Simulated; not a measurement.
# B2Al3Lu, PBE: a self-consistent calculation at fixed positions

Program: an electronic-structure code (development build), plane waves with its own PAW datasets. The cell is a known structure type with other elements put in, then strained and with its atoms displaced. It was generated, and needn't be a real material.

## Input

Lengths are in Å, energies in eV and positions fractional. Keys for the starting density, mixing and convergence are left out.

```yaml
crystal:
  lattice:
    - [5.373397, 0.018301, -0.024611]
    - [-2.670849, 4.577126, 0.049699]
    - [-0.013823, 0.024253, 3.004021]
  atoms:
    - { symbol: B, position: [0.351035, 0.684202, 0.966104] }
    - { symbol: B, position: [0.626517, 0.308185, 0.975866] }
    - { symbol: Al, position: [0.507547, 0.014464, 0.467058] }
    - { symbol: Al, position: [0.498756, 0.506492, 0.523934] }
    - { symbol: Al, position: [0.992281, 0.487787, 0.468391] }
    - { symbol: Lu, position: [0.992694, 0.006057, 0.999872] }
kpoints:
  mp_grid: { grid: [4, 4, 6], shift: [0.5, 0.5, 0.5] }
magnetization:
  spin_polarized: false
scf:
  occupations: { method: fermi_dirac }
  lower_state_search: "off"
hamiltonian:
  pseudopotentials: { kind: paw }
  xc: pbe
basis:
  ecutwfc: 420
```

## Result

- Free energy: -16655.3921 eV per cell, -2775.8987 eV per atom (its zero depends on the PAW datasets)
- Energy extrapolated to zero smearing: -16655.3559 eV per cell
- Valence electrons: 40
- k-points at the start of the run: 48
- Spin: not polarised

Electrons near each atom are the smooth valence density's integral over a sphere (radii in Å: B 1.15, Al 1.40, Lu 1.40). The spheres may overlap, only waves up to 11 Å⁻¹ are summed, and the values aren't ionic charges.

| Atom | Electrons |
|---|---|
| B 1 | 3.08 |
| B 2 | 3.18 |
| Al 3 | 3.05 |
| Al 4 | 2.91 |
| Al 5 | 2.62 |
| Lu 6 | 23.11 |

Long-wave Fourier components of the smooth valence density, as its integral over the cell times exp(-iG·r), in electrons:

| h k l | d, Å | Re | Im |
|---|---|---|---|
| 1 0 0 | 4.650 | 16.4 | 0.92 |
| 1 -1 0 | 4.622 | 17.2 | 1.71 |
| 0 1 0 | 4.586 | 17.6 | -1.06 |
| 0 0 1 | 3.004 | 18.4 | 0.44 |
| 2 -1 0 | 2.687 | 18.1 | 2.37 |
| 1 1 0 | 2.665 | 18.0 | 0.38 |
| 1 -2 0 | 2.649 | 17.9 | 1.88 |
| 1 -1 -1 | 2.537 | 14.6 | 1.23 |
| 0 1 1 | 2.532 | 14.6 | -0.79 |
| 1 0 1 | 2.523 | 14.1 | 0.29 |
| 1 0 -1 | 2.523 | 14.0 | 0.88 |
| 1 -1 1 | 2.500 | 14.3 | 1.13 |
| 0 1 -1 | 2.494 | 14.6 | -0.39 |
| 2 0 0 | 2.325 | 14.2 | 1.25 |

This state isn't known to be the ground state.
